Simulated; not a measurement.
# Ni2Ge2Pr2, r2SCAN: a self-consistent calculation at fixed positions

Program: an electronic-structure code (development build), plane waves with its own PAW datasets. The cell is a known structure type with other elements put in, at an estimated volume. It was generated, and needn't be a real material.

## Input

Lengths are in Å, energies in eV and positions fractional. Keys for the starting density, mixing and convergence are left out.

```yaml
crystal:
  lattice:
    - [4.18253298, 0.0, 0.0]
    - [0.0, 4.18253298, 0.0]
    - [0.0, 0.0, 6.9114107]
  atoms:
    - { symbol: Ni, position: [0.0, 0.0, 0.0] }
    - { symbol: Ni, position: [0.5, 0.5, 0.0] }
    - { symbol: Ge, position: [0.0, 0.5, 0.83] }
    - { symbol: Ge, position: [0.5, 0.0, 0.17] }
    - { symbol: Pr, position: [0.0, 0.5, 0.33] }
    - { symbol: Pr, position: [0.5, 0.0, 0.67] }
kpoints:
  mp_grid: { grid: [4, 4, 3], shift: [0.5, 0.5, 0.0] }
magnetization:
  spin_polarized: false
scf:
  occupations: { method: fermi_dirac, width: 0.0101 }
  lower_state_search: standard
hamiltonian:
  pseudopotentials: { kind: paw }
  xc: r2scan
basis:
  ecutwfc: 500
```

## Result

- Free energy: -34194.8277 eV per cell, -5699.1380 eV per atom (its zero depends on the PAW datasets)
- Energy extrapolated to zero smearing: -34194.8226 eV per cell
- Valence electrons: 90
- k-points at the start of the run: 6
- Spin: not polarised

Electrons near each atom are the smooth valence density's integral over a sphere (radii in Å: Ni 1.38, Ge 1.40, Pr 1.40). The spheres may overlap, only waves up to 11 Å⁻¹ are summed, and the values aren't ionic charges.

| Atom | Electrons |
|---|---|
| Ni 1 | 17.91 |
| Ni 2 | 17.91 |
| Ge 3 | 13.27 |
| Ge 4 | 13.27 |
| Pr 5 | 10.40 |
| Pr 6 | 10.40 |

Long-wave Fourier components of the smooth valence density, as its integral over the cell times exp(-iG·r), in electrons:

| h k l | d, Å | Re | Im |
|---|---|---|---|
| 0 0 1 | 6.911 | 36.1 | 0.00 |
| 0 1 1 | 3.578 | 0.00 | -6.53 |
| 0 1 -1 | 3.578 | 0.00 | 6.53 |
| 1 0 1 | 3.578 | 0.00 | 6.53 |
| 1 0 -1 | 3.578 | 0.00 | -6.53 |
| 0 0 2 | 3.456 | 10.4 | 0.00 |
| 1 1 0 | 2.958 | -2.90 | 0.00 |
| 1 -1 0 | 2.958 | -2.90 | 0.00 |
| 1 1 1 | 2.719 | 21.8 | 0.00 |
| 1 1 -1 | 2.719 | 21.8 | 0.00 |
| 1 -1 1 | 2.719 | 21.8 | 0.00 |
| 1 -1 -1 | 2.719 | 21.8 | 0.00 |
| 0 1 2 | 2.664 | 0.00 | -22.9 |
| 0 1 -2 | 2.664 | 0.00 | 22.9 |

This state isn't known to be the ground state.
